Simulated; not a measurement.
# Ca6As, a composed functional: a self-consistent calculation at fixed positions

Program: an electronic-structure code (development build), plane waves with its own PAW datasets. The system is an isolated atom, molecule or cluster in a periodic box.

## Input

Lengths are in Å, energies in eV and positions fractional. Keys for the starting density, mixing and convergence are left out.

```yaml
crystal:
  lattice:
    - [14.364122, 0.0, 0.0]
    - [0.0, 14.238423, 0.0]
    - [0.0, 0.0, 13.692408]
  atoms:
    - { symbol: Ca, position: [0.506564818, 0.327182514, 0.608611614] }
    - { symbol: Ca, position: [0.675680632, 0.528775738, 0.591524073] }
    - { symbol: Ca, position: [0.387505435, 0.554119835, 0.659770355] }
    - { symbol: Ca, position: [0.612453403, 0.445735409, 0.340229645] }
    - { symbol: As, position: [0.497811374, 0.503770544, 0.500845563] }
    - { symbol: Ca, position: [0.324319368, 0.473329498, 0.411514779] }
    - { symbol: Ca, position: [0.492284338, 0.672817486, 0.391808542] }
kpoints:
  mp_grid: { grid: [1, 1, 1], shift: [0.0, 0.0, 0.0] }
magnetization:
  spin_polarized: false
scf:
  occupations: { method: fermi_dirac }
  lower_state_search: "off"
hamiltonian:
  pseudopotentials: { kind: paw }
  xc:
    exchange: { pbe: { weight: 1.0, kappa: 0.811, mu: 0.206 } }
    correlation: pbe
total_charge: 1
basis:
  ecutwfc: 420
```

## Result

- Free energy: -15721.7710 eV per cell, -2245.9673 eV per atom (its zero depends on the PAW datasets)
- Energy extrapolated to zero smearing: -15721.4474 eV per cell
- Valence electrons: 74
- k-points at the start of the run: 1
- Spin: not polarised

Electrons near each atom are the smooth valence density's integral over a sphere (radii in Å: Ca 1.40, As 1.40). The spheres may overlap, only waves up to 11 Å⁻¹ are summed, and the values aren't ionic charges.

| Atom | Electrons |
|---|---|
| Ca 1 | 8.32 |
| Ca 2 | 8.33 |
| Ca 3 | 8.36 |
| Ca 4 | 8.33 |
| As 5 | 14.24 |
| Ca 6 | 8.35 |
| Ca 7 | 8.34 |

Long-wave Fourier components of the smooth valence density, as its integral over the cell times exp(-iG·r), in electrons:

| h k l | d, Å | Re | Im |
|---|---|---|---|
| 1 0 0 | 14.364 | -56.8 | -0.26 |
| 0 1 0 | 14.238 | -60.4 | 0.44 |
| 0 0 1 | 13.692 | -55.7 | 0.25 |
| 1 1 0 | 10.112 | 46.6 | -0.12 |
| 1 -1 0 | 10.112 | 42.8 | 0.61 |
| 1 0 1 | 9.911 | 43.9 | 0.17 |
| 1 0 -1 | 9.911 | 42.4 | 0.49 |
| 0 1 1 | 9.869 | 49.4 | -0.64 |
| 0 1 -1 | 9.869 | 42.2 | -0.20 |
| 1 1 1 | 8.134 | -40.7 | 0.08 |
| 1 1 -1 | 8.134 | -28.8 | 0.03 |
| 1 -1 1 | 8.134 | -29.2 | -0.42 |
| 1 -1 -1 | 8.134 | -38.6 | -0.95 |
| 2 0 0 | 7.182 | 23.7 | 0.51 |

This state isn't known to be the ground state.
